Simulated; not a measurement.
# In2Tl2Se3Si, PBE: a self-consistent calculation at fixed positions

Program: an electronic-structure code (development build), plane waves with its own PAW datasets. The cell is a crystal's, with a point defect. It was generated, and needn't be a real material.

## Input

Lengths are in Å, energies in eV and positions fractional. Keys for the starting density, mixing and convergence are left out.

```yaml
crystal:
  lattice:
    - [-3.989055, 3.959534, 3.436015]
    - [3.939625, -3.928808, 3.341482]
    - [4.051586, 3.991338, -3.399777]
  atoms:
    - { symbol: In, position: [0.744931, 0.249864, 0.504781] }
    - { symbol: In, position: [0.263416, 0.783388, 0.510566] }
    - { symbol: Tl, position: [0.208143, 0.222557, 0.981433] }
    - { symbol: Tl, position: [0.746867, 0.778951, 0.008312] }
    - { symbol: Se, position: [0.683689, 0.19479, 0.869658] }
    - { symbol: Se, position: [0.180158, 0.343248, 0.520089] }
    - { symbol: Si, position: [0.357064, 0.850669, 0.177371] }
    - { symbol: Se, position: [0.813179, 0.670513, 0.483894] }
kpoints:
  mp_grid: { grid: [4, 4, 3], shift: [0.0, 0.0, 0.0] }
magnetization:
  spin_polarized: false
scf:
  occupations: { method: fermi_dirac }
  lower_state_search: "off"
hamiltonian:
  pseudopotentials: { kind: paw }
  xc: pbe
basis:
  ecutwfc: 420
```

## Result

- Free energy: -51127.6146 eV per cell, -6390.9518 eV per atom (its zero depends on the PAW datasets)
- Energy extrapolated to zero smearing: -51127.5585 eV per cell
- Valence electrons: 104
- k-points at the start of the run: 26
- Spin: not polarised

Electrons near each atom are the smooth valence density's integral over a sphere (radii in Å: In 1.40, Tl 1.40, Se 1.40, Si 1.40). The spheres may overlap, only waves up to 11 Å⁻¹ are summed, and the values aren't ionic charges.

| Atom | Electrons |
|---|---|
| In 1 | 11.63 |
| In 2 | 11.55 |
| Tl 3 | 11.15 |
| Tl 4 | 11.16 |
| Se 5 | 14.99 |
| Se 6 | 14.98 |
| Si 7 | 3.10 |
| Se 8 | 14.99 |

Long-wave Fourier components of the smooth valence density, as its integral over the cell times exp(-iG·r), in electrons:

| h k l | d, Å | Re | Im |
|---|---|---|---|
| 0 0 1 | 5.681 | -17.8 | 9.91 |
| 1 -1 0 | 5.591 | -1.38 | 1.55 |
| 1 0 -1 | 5.206 | -5.94 | 10.1 |
| 1 0 0 | 5.181 | 5.27 | 11.3 |
| 0 1 -1 | 5.134 | 4.10 | -10.4 |
| 0 1 0 | 5.131 | -2.32 | -10.6 |
| 1 -1 -1 | 3.995 | 13.4 | 10.3 |
| 1 -1 1 | 3.975 | 10.2 | -5.21 |
| 1 1 -1 | 3.388 | 5.17 | -1.37 |
| 1 0 -2 | 3.186 | 24.3 | 4.41 |
| 1 0 1 | 3.169 | -14.4 | 4.34 |
| 2 -1 -1 | 3.165 | -26.8 | -11.7 |
| 0 1 -2 | 3.164 | -17.8 | -3.05 |
| 0 1 1 | 3.162 | 27.0 | -5.01 |

This state isn't known to be the ground state.
